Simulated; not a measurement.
# Ce2Sn6, PBE +U with spin-orbit coupling: a self-consistent calculation at fixed positions

Program: an electronic-structure code (development build), plane waves with its own PAW datasets. The cell matches entry 5910151 of the Crystallography Open Database, at 0.981 times its volume per atom.

## Input

Lengths are in Å, energies in eV and positions fractional. Keys for the starting density, mixing and convergence are left out.

```yaml
crystal:
  lattice:
    - [9.36271501, 0.0, 0.0]
    - [0.0, 4.6813575, 0.0]
    - [0.0, 0.0, 4.6813575]
  atoms:
    - { symbol: Ce, position: [0.0, 0.0, 0.0], spin: 1, spin_axis: [-0.79894, 0.38924, -0.45846] }
    - { symbol: Ce, position: [0.5, 0.0, 0.0], spin: 1, spin_axis: [-0.15594, 0.64336, -0.74951] }
    - { symbol: Sn, position: [0.0, 0.5, 0.5] }
    - { symbol: Sn, position: [0.5, 0.5, 0.5] }
    - { symbol: Sn, position: [0.25, 0.0, 0.5] }
    - { symbol: Sn, position: [0.75, 0.0, 0.5] }
    - { symbol: Sn, position: [0.25, 0.5, 0.0] }
    - { symbol: Sn, position: [0.75, 0.5, 0.0] }
kpoints:
  mp_grid: { grid: [2, 4, 4], shift: [0.5, 0.5, 0.5] }
magnetization:
  noncollinear: true
  spin_orbit: true
scf:
  occupations: { method: fermi_dirac, width: 0.1363 }
hamiltonian:
  pseudopotentials: { kind: paw_fr }
  xc: pbe
  hubbard:
    projectors: all-electron-ortho-atomic
    sites: [{ species: Ce, l: f, u_eff: 4.71 }]
basis:
  ecutwfc: 420
```

## Result

- Free energy: -49323.9871 eV per cell, -6165.4984 eV per atom (its zero depends on the PAW datasets)
- Energy extrapolated to zero smearing: -49323.8396 eV per cell
- Valence electrons: 108
- k-points at the start of the run: 16
- Spin: spinor wavefunctions
- Total spin moment of the cell: about (-0.5, 0.2, -0.2) μB

Electrons near each atom are the smooth valence density's integral over a sphere (radii in Å: Ce 1.40, Sn 1.40). The spheres may overlap, only waves up to 11 Å⁻¹ are summed, and the values aren't ionic charges. The spin moments are the program's own, under a smooth weight round each atom that overlaps its neighbours', so an atom can show some of a neighbour's spin and they needn't add up to the total.

| Atom | Electrons | Spin moment (x, y, z), μB |
|---|---|---|
| Ce 1 | 9.39 | -0.22, 0.22, 0.02 |
| Ce 2 | 9.39 | -0.22, -0.01, -0.21 |
| Sn 3 | 12.27 | 0.00, 0.00, 0.00 |
| Sn 4 | 12.27 | 0.00, 0.00, 0.00 |
| Sn 5 | 12.27 | 0.00, 0.00, 0.00 |
| Sn 6 | 12.27 | 0.00, 0.00, 0.00 |
| Sn 7 | 12.27 | 0.00, 0.00, 0.00 |
| Sn 8 | 12.27 | 0.00, 0.00, 0.00 |

Eigenvalues of the Hubbard occupation matrices (spin and orbital together):

- Ce 1 4f: 0.01 0.01 0.01 0.01 0.01 0.01 0.01 0.01 0.01 0.01 0.01 0.01 0.01 0.98
- Ce 2 4f: 0.01 0.01 0.01 0.01 0.01 0.01 0.01 0.01 0.01 0.01 0.01 0.01 0.01 0.98

Long-wave Fourier components of the smooth valence density, as its integral over the cell times exp(-iG·r), in electrons:

| h k l | d, Å | Re | Im |
|---|---|---|---|
| 2 0 0 | 4.681 | -6.16 | 0.00 |
| 0 0 1 | 4.681 | -6.15 | 0.00 |
| 0 1 0 | 4.681 | -6.15 | 0.00 |
| 2 0 1 | 3.310 | -7.12 | 0.00 |
| 2 0 -1 | 3.310 | -7.12 | 0.00 |
| 2 1 0 | 3.310 | -7.12 | 0.00 |
| 2 -1 0 | 3.310 | -7.12 | 0.00 |
| 0 1 1 | 3.310 | -7.12 | 0.00 |
| 0 1 -1 | 3.310 | -7.12 | 0.00 |
| 2 1 1 | 2.703 | 51.8 | 0.00 |
| 2 1 -1 | 2.703 | 51.8 | 0.00 |
| 2 -1 1 | 2.703 | 51.8 | 0.00 |
| 2 -1 -1 | 2.703 | 51.8 | 0.00 |
| 4 0 0 | 2.341 | 43.2 | 0.00 |

This state isn't known to be the ground state. An open f shell has many self-consistent states, and a run often ends in a higher one.
